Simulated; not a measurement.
# Ho2Pt2, r2SCAN: a self-consistent calculation at fixed positions

Program: an electronic-structure code (development build), plane waves with its own PAW datasets. The cell is a known structure type with other elements put in, at an estimated volume. It was generated, and needn't be a real material.

## Input

Lengths are in Å, energies in eV and positions fractional. Keys for the starting density, mixing and convergence are left out.

```yaml
crystal:
  lattice:
    - [3.526485, 0.0, 3.526485]
    - [0.0, 3.526485, 0.0]
    - [3.526485, 0.0, -3.526485]
  atoms:
    - { symbol: Ho, position: [0.0, 0.0, 0.0], spin: 4.0 }
    - { symbol: Ho, position: [0.5, 0.0, 0.5], spin: 4.0 }
    - { symbol: Pt, position: [0.0, 0.5, 0.5] }
    - { symbol: Pt, position: [0.5, 0.5, 0.0] }
kpoints:
  mp_grid: { grid: [4, 5, 4], shift: [0.0, 0.5, 0.0] }
magnetization:
  spin_polarized: true
  magnetic_field: -10.9
scf:
  occupations: { method: fermi_dirac }
hamiltonian:
  pseudopotentials: { kind: paw }
  xc: r2scan
basis:
  ecutwfc: 500
```

## Result

- Free energy: -47742.7522 eV per cell, -11935.6880 eV per atom (its zero depends on the PAW datasets)
- Energy extrapolated to zero smearing: -47742.6812 eV per cell
- Valence electrons: 78
- k-points at the start of the run: 42 (the crystal's symmetry wasn't imposed)
- Spin: collinear
- Total spin moment of the cell: about -7.7 μB

Electrons near each atom are the smooth valence density's integral over a sphere (radii in Å: Ho 1.40, Pt 1.40). The spheres may overlap, only waves up to 11 Å⁻¹ are summed, and the values aren't ionic charges. The spin moments are the program's own, from other spheres that don't overlap.

| Atom | Electrons | Spin moment, μB |
|---|---|---|
| Ho 1 | 18.81 | -3.83 |
| Ho 2 | 18.81 | -3.83 |
| Pt 3 | 17.00 | 0.02 |
| Pt 4 | 17.00 | 0.02 |

Long-wave Fourier components of the smooth valence density, as the integral over the cell of the density times exp(-iG·r), in electrons:

| h k l | d, Å | Re | Im |
|---|---|---|---|
| 0 1 0 | 3.526 | 4.73 | 0.00 |
| 1 0 1 | 3.526 | 4.70 | 0.00 |
| 1 0 -1 | 3.526 | 4.70 | 0.00 |
| 0 0 2 | 2.494 | 41.1 | 0.00 |
| 1 1 1 | 2.494 | 41.0 | 0.00 |
| 1 1 -1 | 2.494 | 41.0 | 0.00 |
| 1 -1 1 | 2.494 | 41.0 | 0.00 |
| 1 -1 -1 | 2.494 | 41.0 | 0.00 |
| 2 0 0 | 2.494 | 41.1 | 0.00 |
| 0 1 2 | 2.036 | 6.14 | 0.00 |
| 0 1 -2 | 2.036 | 6.14 | 0.00 |
| 2 1 0 | 2.036 | 6.14 | 0.00 |
| 2 -1 0 | 2.036 | 6.14 | 0.00 |
| 0 2 0 | 1.763 | 25.6 | 0.00 |

This state isn't known to be the ground state. An open f shell has many self-consistent states, and a run often ends in a higher one.
